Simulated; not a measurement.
# Ce2O2Br2, LDA +U: a self-consistent calculation at fixed positions

Program: an electronic-structure code (development build), plane waves with its own PAW datasets. The cell is a known structure type with other elements put in, then strained and with its atoms displaced. It was generated, and needn't be a real material.

## Input

Lengths are in Å, energies in eV and positions fractional. Keys for the starting density, mixing and convergence are left out.

```yaml
crystal:
  lattice:
    - [4.103294, 0.02841, 0.034838]
    - [0.02841, 4.081784, -0.021392]
    - [0.061852, -0.037979, 7.162956]
  atoms:
    - { symbol: Ce, position: [0.993451, 0.505099, 0.171577], spin: 1, spin_axis: [0.00863, -0.0053, 0.99995] }
    - { symbol: Ce, position: [0.507285, 0.981469, 0.831094], spin: -1, spin_axis: [0.00863, -0.0053, 0.99995] }
    - { symbol: O, position: [0.004077, 0.997716, 0.999941] }
    - { symbol: O, position: [0.49421, 0.499069, 0.995265] }
    - { symbol: Br, position: [0.000391, 0.501598, 0.636353] }
    - { symbol: Br, position: [0.490639, 0.988898, 0.372115] }
kpoints:
  mp_grid: { grid: [5, 5, 3], shift: [0.5, 0.0, 0.5] }
magnetization:
  noncollinear: true
  spin_orbit: false
scf:
  occupations: { method: fermi_dirac }
hamiltonian:
  pseudopotentials: { kind: paw }
  xc: lda
  hubbard:
    projectors: all-electron-ortho-atomic
    sites: [{ species: Ce, l: f, u_eff: 6.39 }]
basis:
  ecutwfc: 420
```

## Result

- Free energy: -19303.5731 eV per cell, -3217.2622 eV per atom (its zero depends on the PAW datasets)
- Energy extrapolated to zero smearing: -19303.5731 eV per cell
- Valence electrons: 50
- k-points at the start of the run: 75
- Spin: spinor wavefunctions
- Total spin moment of the cell: about (0.0, 0.0, 0.0) μB

Electrons near each atom are the smooth valence density's integral over a sphere (radii in Å: Ce 1.40, O 0.95, Br 1.40). The spheres may overlap, only waves up to 11 Å⁻¹ are summed, and the values aren't ionic charges. The spin moments are the program's own, under a smooth weight round each atom that overlaps its neighbours', so an atom can show some of a neighbour's spin and they needn't add up to the total.

| Atom | Electrons | Spin moment (x, y, z), μB |
|---|---|---|
| Ce 1 | 9.31 | 0.01, 0.00, 0.91 |
| Ce 2 | 9.35 | -0.01, 0.01, -0.91 |
| O 3 | 5.69 | 0.00, 0.00, 0.00 |
| O 4 | 5.69 | 0.00, 0.00, 0.00 |
| Br 5 | 6.14 | 0.00, 0.00, 0.00 |
| Br 6 | 6.13 | 0.00, 0.00, 0.00 |

Eigenvalues of the Hubbard occupation matrices (spin and orbital together):

- Ce 1 4f: 0.01 0.01 0.01 0.01 0.01 0.01 0.01 0.01 0.01 0.01 0.01 0.01 0.02 1.00
- Ce 2 4f: 0.01 0.01 0.01 0.01 0.01 0.01 0.01 0.01 0.01 0.01 0.01 0.02 0.02 1.00

Long-wave Fourier components of the smooth valence density, as its integral over the cell times exp(-iG·r), in electrons:

| h k l | d, Å | Re | Im |
|---|---|---|---|
| 0 0 1 | 7.162 | 12.9 | 0.33 |
| 0 1 0 | 4.081 | -0.04 | 1.42 |
| 1 0 1 | 3.587 | -0.13 | -4.83 |
| 0 0 2 | 3.581 | 2.98 | 0.45 |
| 0 1 -1 | 3.562 | 0.20 | -4.31 |
| 1 0 -1 | 3.534 | 0.22 | 4.93 |
| 0 1 1 | 3.530 | -0.33 | 4.77 |
| 1 1 0 | 2.914 | -5.28 | -0.53 |
| 1 -1 0 | 2.873 | -4.97 | 0.35 |
| 1 0 2 | 2.721 | -0.21 | -11.9 |
| 0 1 -2 | 2.706 | 0.78 | -11.1 |
| 1 1 1 | 2.703 | 7.86 | 0.23 |
| 1 1 -1 | 2.695 | 7.92 | 0.10 |
| 1 -1 1 | 2.685 | 7.14 | 0.23 |

This state isn't known to be the ground state. An open f shell has many self-consistent states, and a run often ends in a higher one.
